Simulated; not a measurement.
# Na4O4, PBE: a self-consistent calculation at fixed positions

Program: an electronic-structure code (development build), plane waves with its own PAW datasets. The cell is a known structure type with other elements put in, then strained and with its atoms displaced. It was generated, and needn't be a real material.

## Input

Lengths are in Å, energies in eV and positions fractional. Keys for the starting density, mixing and convergence are left out.

```yaml
crystal:
  lattice:
    - [5.944876, -0.025309, 0.024764]
    - [-0.025309, 6.03662, -0.120471]
    - [0.012877, -0.062645, 3.045772]
  atoms:
    - { symbol: Na, position: [0.36163, 0.680568, 0.967619] }
    - { symbol: Na, position: [0.83556, 0.830055, 0.500926] }
    - { symbol: Na, position: [0.655284, 0.322161, 0.984457] }
    - { symbol: Na, position: [0.16115, 0.155828, 0.486515] }
    - { symbol: O, position: [0.310396, 0.310823, 0.979656] }
    - { symbol: O, position: [0.182621, 0.813114, 0.499675] }
    - { symbol: O, position: [0.685367, 0.669685, 0.015144] }
    - { symbol: O, position: [0.804234, 0.196244, 0.499407] }
kpoints:
  mp_grid: { grid: [3, 3, 6], shift: [0.0, 0.5, 0.0] }
magnetization:
  spin_polarized: false
scf:
  occupations: { method: fermi_dirac }
  lower_state_search: "off"
hamiltonian:
  pseudopotentials: { kind: paw }
  xc: pbe
basis:
  ecutwfc: 420
```

## Result

- Free energy: -8205.9433 eV per cell, -1025.7429 eV per atom (its zero depends on the PAW datasets)
- Energy extrapolated to zero smearing: -8205.6435 eV per cell
- Valence electrons: 60
- k-points at the start of the run: 28
- Spin: not polarised

Electrons near each atom are the smooth valence density's integral over a sphere (radii in Å: Na 1.40, O 0.95). The spheres may overlap, only waves up to 11 Å⁻¹ are summed, and the values aren't ionic charges.

| Atom | Electrons |
|---|---|
| Na 1 | 9.10 |
| Na 2 | 9.00 |
| Na 3 | 9.32 |
| Na 4 | 9.06 |
| O 5 | 5.44 |
| O 6 | 5.46 |
| O 7 | 5.48 |
| O 8 | 5.46 |

Long-wave Fourier components of the smooth valence density, as the integral over the cell of the density times exp(-iG·r), in electrons:

| h k l | d, Å | Re | Im |
|---|---|---|---|
| 0 1 0 | 6.033 | 0.63 | 0.02 |
| 1 0 0 | 5.945 | -1.42 | 0.73 |
| 1 -1 0 | 4.252 | 10.9 | -1.27 |
| 1 1 0 | 4.217 | 11.3 | -1.69 |
| 0 0 1 | 3.044 | -0.23 | 1.60 |
| 0 2 0 | 3.016 | -26.8 | -0.71 |
| 2 0 0 | 2.972 | -22.4 | -0.47 |
| 0 1 -1 | 2.763 | -18.6 | 0.66 |
| 1 0 1 | 2.718 | -19.8 | -1.24 |
| 1 0 -1 | 2.700 | -21.4 | 1.74 |
| 1 -2 0 | 2.699 | 8.14 | -1.31 |
| 1 2 0 | 2.681 | -5.04 | -0.02 |
| 2 -1 0 | 2.675 | 8.96 | -2.08 |
| 0 1 1 | 2.674 | -18.8 | -1.56 |

This state isn't known to be the ground state.
